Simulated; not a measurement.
# Er2As2O8, PBE: a self-consistent calculation at fixed positions

Program: an electronic-structure code (development build), plane waves with its own PAW datasets. The cell is disordered. It was generated, and needn't be a real material.

## Input

Lengths are in Å, energies in eV and positions fractional. Keys for the starting density, mixing and convergence are left out.

```yaml
crystal:
  lattice:
    - [5.523046, -1.236712, -0.081468]
    - [-0.295338, 5.640043, 0.273925]
    - [0.942977, 0.194473, 5.417421]
  atoms:
    - { symbol: Er, position: [0.04022, 0.839692, 0.671663] }
    - { symbol: Er, position: [0.969821, 0.430778, 0.212619] }
    - { symbol: As, position: [0.412271, 0.311682, 0.396755] }
    - { symbol: As, position: [0.464608, 0.777832, 0.291111] }
    - { symbol: O, position: [0.595924, 0.61408, 0.961342] }
    - { symbol: O, position: [0.875807, 0.936117, 0.20062] }
    - { symbol: O, position: [0.733964, 0.377519, 0.802431] }
    - { symbol: O, position: [0.449466, 0.117039, 0.818806] }
    - { symbol: O, position: [0.687151, 0.996036, 0.94178] }
    - { symbol: O, position: [0.572216, 0.607597, 0.617998] }
    - { symbol: O, position: [0.240059, 0.988215, 0.118819] }
    - { symbol: O, position: [0.332923, 0.39058, 0.857273] }
kpoints:
  mp_grid: { grid: [4, 4, 4], shift: [0.5, 0.0, 0.0] }
magnetization:
  spin_polarized: false
scf:
  occupations: { method: fermi_dirac }
  lower_state_search: "off"
hamiltonian:
  pseudopotentials: { kind: paw }
  xc: pbe
basis:
  ecutwfc: 420
```

## Result

- Free energy: -38400.8974 eV per cell, -3200.0748 eV per atom (its zero depends on the PAW datasets)
- Energy extrapolated to zero smearing: -38400.2580 eV per cell
- Valence electrons: 122
- k-points at the start of the run: 32
- Spin: not polarised

Electrons near each atom are the smooth valence density's integral over a sphere (radii in Å: Er 1.40, As 1.40, O 0.95). The spheres may overlap, only waves up to 11 Å⁻¹ are summed, and the values aren't ionic charges.

| Atom | Electrons |
|---|---|
| Er 1 | 19.83 |
| Er 2 | 19.84 |
| As 3 | 13.85 |
| As 4 | 13.97 |
| O 5 | 5.38 |
| O 6 | 5.41 |
| O 7 | 5.36 |
| O 8 | 5.31 |
| O 9 | 5.36 |
| O 10 | 5.45 |
| O 11 | 5.39 |
| O 12 | 5.35 |

Long-wave Fourier components of the smooth valence density, as its integral over the cell times exp(-iG·r), in electrons:

| h k l | d, Å | Re | Im |
|---|---|---|---|
| 0 1 0 | 5.407 | -6.14 | 7.36 |
| 0 0 1 | 5.405 | 1.32 | -9.70 |
| 1 0 0 | 5.370 | -2.66 | -2.80 |
| 1 -1 0 | 4.503 | 5.67 | -11.9 |
| 1 0 1 | 4.187 | -1.00 | 9.82 |
| 0 1 1 | 4.072 | -4.96 | 5.53 |
| 0 1 -1 | 3.614 | 8.71 | -15.6 |
| 1 -1 1 | 3.540 | 14.7 | 25.7 |
| 1 0 -1 | 3.519 | 5.09 | 8.77 |
| 1 -1 -1 | 3.385 | -34.2 | -6.09 |
| 1 1 0 | 3.362 | -0.33 | 0.08 |
| 1 1 1 | 3.120 | -28.8 | 10.4 |
| 1 -2 0 | 2.748 | 10.2 | -13.8 |
| 2 -1 0 | 2.734 | -25.7 | -18.4 |

This state isn't known to be the ground state.
